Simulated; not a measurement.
# IrCe2Ge8, PBE: a self-consistent calculation at fixed positions

Program: an electronic-structure code (development build), plane waves with its own PAW datasets. The cell is a known structure type with other elements put in, then strained and with its atoms displaced. It was generated, and needn't be a real material.

## Input

Lengths are in Å, energies in eV and positions fractional. Keys for the starting density, mixing and convergence are left out.

```yaml
crystal:
  lattice:
    - [4.292461, -0.018264, 0.120443]
    - [-0.018264, 4.216869, -0.058642]
    - [0.314452, -0.153103, 10.887589]
  atoms:
    - { symbol: Ir, position: [0.019668, 0.003664, 0.482609] }
    - { symbol: Ce, position: [0.982246, 0.938937, 0.814281] }
    - { symbol: Ce, position: [0.953584, 0.040542, 0.183872] }
    - { symbol: Ge, position: [0.493748, 0.969722, 0.024604] }
    - { symbol: Ge, position: [0.974168, 0.494483, 0.993547] }
    - { symbol: Ge, position: [0.040558, 0.570402, 0.607014] }
    - { symbol: Ge, position: [0.45807, 0.004322, 0.623709] }
    - { symbol: Ge, position: [0.021625, 0.55014, 0.385319] }
    - { symbol: Ge, position: [0.549925, 0.994002, 0.372086] }
    - { symbol: Ge, position: [0.507613, 0.512704, 0.79509] }
    - { symbol: Ge, position: [0.507369, 0.546977, 0.166745] }
kpoints:
  mp_grid: { grid: [4, 4, 2], shift: [0.0, 0.5, 0.5] }
magnetization:
  spin_polarized: false
scf:
  occupations: { method: fermi_dirac }
  lower_state_search: "off"
hamiltonian:
  pseudopotentials: { kind: paw }
  xc: pbe
basis:
  ecutwfc: 420
```

## Result

- Free energy: -59446.8396 eV per cell, -5404.2581 eV per atom (its zero depends on the PAW datasets)
- Energy extrapolated to zero smearing: -59446.7166 eV per cell
- Valence electrons: 153
- k-points at the start of the run: 16
- Spin: not polarised

Electrons near each atom are the smooth valence density's integral over a sphere (radii in Å: Ir 1.40, Ce 1.40, Ge 1.40). The spheres may overlap, only waves up to 11 Å⁻¹ are summed, and the values aren't ionic charges.

| Atom | Electrons |
|---|---|
| Ir 1 | 16.65 |
| Ce 2 | 9.62 |
| Ce 3 | 9.68 |
| Ge 4 | 13.16 |
| Ge 5 | 13.10 |
| Ge 6 | 13.41 |
| Ge 7 | 13.12 |
| Ge 8 | 13.54 |
| Ge 9 | 13.28 |
| Ge 10 | 13.00 |
| Ge 11 | 13.12 |

Long-wave Fourier components of the smooth valence density, as its integral over the cell times exp(-iG·r), in electrons:

| h k l | d, Å | Re | Im |
|---|---|---|---|
| 0 0 1 | 10.871 | -9.64 | -2.75 |
| 0 0 2 | 5.436 | 13.4 | -3.59 |
| 1 0 0 | 4.287 | 4.72 | 0.00 |
| 0 1 0 | 4.215 | 5.73 | 15.0 |
| 1 0 1 | 4.068 | -11.4 | 7.01 |
| 0 1 -1 | 3.967 | -13.8 | 2.46 |
| 1 0 -1 | 3.913 | -23.2 | 7.74 |
| 0 1 1 | 3.894 | -17.5 | -6.84 |
| 0 0 3 | 3.624 | 4.78 | -13.1 |
| 1 0 2 | 3.463 | 15.4 | 7.24 |
| 0 1 -2 | 3.377 | 12.5 | -0.72 |
| 0 1 2 | 3.288 | 13.9 | 0.51 |
| 1 0 -2 | 3.277 | 27.2 | -13.3 |
| 1 -1 0 | 3.017 | -19.3 | 0.01 |

This state isn't known to be the ground state.
